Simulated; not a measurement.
# O6PtRe2H6, PBE: a self-consistent calculation at fixed positions

Program: an electronic-structure code (development build), plane waves with its own PAW datasets. The cell is a known structure type with other elements put in, at an estimated volume. It was generated, and needn't be a real material.

## Input

Lengths are in Å, energies in eV and positions fractional. Keys for the starting density, mixing and convergence are left out.

```yaml
crystal:
  lattice:
    - [2.778137, 4.811871, 0.0]
    - [-2.778137, 4.811871, 0.0]
    - [0.0, 0.0, 4.53097]
  atoms:
    - { symbol: O, position: [0.296, 0.727, 0.256] }
    - { symbol: O, position: [0.977, 0.296, 0.256] }
    - { symbol: O, position: [0.727, 0.977, 0.256] }
    - { symbol: O, position: [0.704, 0.273, 0.744] }
    - { symbol: O, position: [0.023, 0.704, 0.744] }
    - { symbol: O, position: [0.273, 0.023, 0.744] }
    - { symbol: Pt, position: [0.0, 0.0, 0.0] }
    - { symbol: Re, position: [0.3333, 0.3334, 0.0] }
    - { symbol: Re, position: [0.6667, 0.6666, 0.0] }
    - { symbol: H, position: [0.346, 0.803, 0.404] }
    - { symbol: H, position: [0.851, 0.346, 0.404] }
    - { symbol: H, position: [0.803, 0.851, 0.404] }
    - { symbol: H, position: [0.654, 0.197, 0.596] }
    - { symbol: H, position: [0.149, 0.654, 0.596] }
    - { symbol: H, position: [0.197, 0.149, 0.596] }
kpoints:
  mp_grid: { grid: [4, 4, 4], shift: [0.0, 0.0, 0.5] }
magnetization:
  spin_polarized: false
scf:
  occupations: { method: cold, width: 0.1028 }
  lower_state_search: "off"
hamiltonian:
  pseudopotentials: { kind: paw }
  xc: pbe
basis:
  ecutwfc: 420
```

## Result

- Free energy: -37741.0633 eV per cell, -2516.0709 eV per atom (its zero depends on the PAW datasets)
- Energy extrapolated to zero smearing: -37741.0630 eV per cell
- Valence electrons: 90
- k-points at the start of the run: 32
- Spin: not polarised

Electrons near each atom are the smooth valence density's integral over a sphere (radii in Å: O 0.95, Pt 1.40, Re 1.40, H 0.66). The spheres may overlap, only waves up to 11 Å⁻¹ are summed, and the values aren't ionic charges.

| Atom | Electrons |
|---|---|
| O 1 | 5.97 |
| O 2 | 5.97 |
| O 3 | 5.97 |
| O 4 | 5.97 |
| O 5 | 5.97 |
| O 6 | 5.97 |
| Pt 7 | 18.00 |
| Re 8 | 13.42 |
| Re 9 | 13.42 |
| H 10 | 1.24 |
| H 11 | 1.24 |
| H 12 | 1.24 |
| H 13 | 1.24 |
| H 14 | 1.24 |
| H 15 | 1.24 |

Long-wave Fourier components of the smooth valence density, as its integral over the cell times exp(-iG·r), in electrons:

| h k l | d, Å | Re | Im |
|---|---|---|---|
| 0 1 0 | 4.812 | 9.22 | 0.00 |
| 1 0 0 | 4.812 | 9.23 | 0.00 |
| 1 1 0 | 4.812 | 9.23 | 0.00 |
| 0 0 1 | 4.531 | 31.8 | 0.00 |
| 0 1 1 | 3.299 | 4.39 | 0.00 |
| 0 1 -1 | 3.299 | -0.18 | 0.00 |
| 1 0 1 | 3.299 | 4.40 | 0.00 |
| 1 0 -1 | 3.299 | -0.17 | 0.00 |
| 1 1 1 | 3.299 | -0.17 | 0.00 |
| 1 1 -1 | 3.299 | 4.40 | 0.00 |
| 1 -1 0 | 2.778 | 13.1 | 0.00 |
| 1 2 0 | 2.778 | 13.1 | 0.00 |
| 2 1 0 | 2.778 | 13.1 | 0.00 |
| 0 2 0 | 2.406 | -5.26 | 0.00 |

This state isn't known to be the ground state.
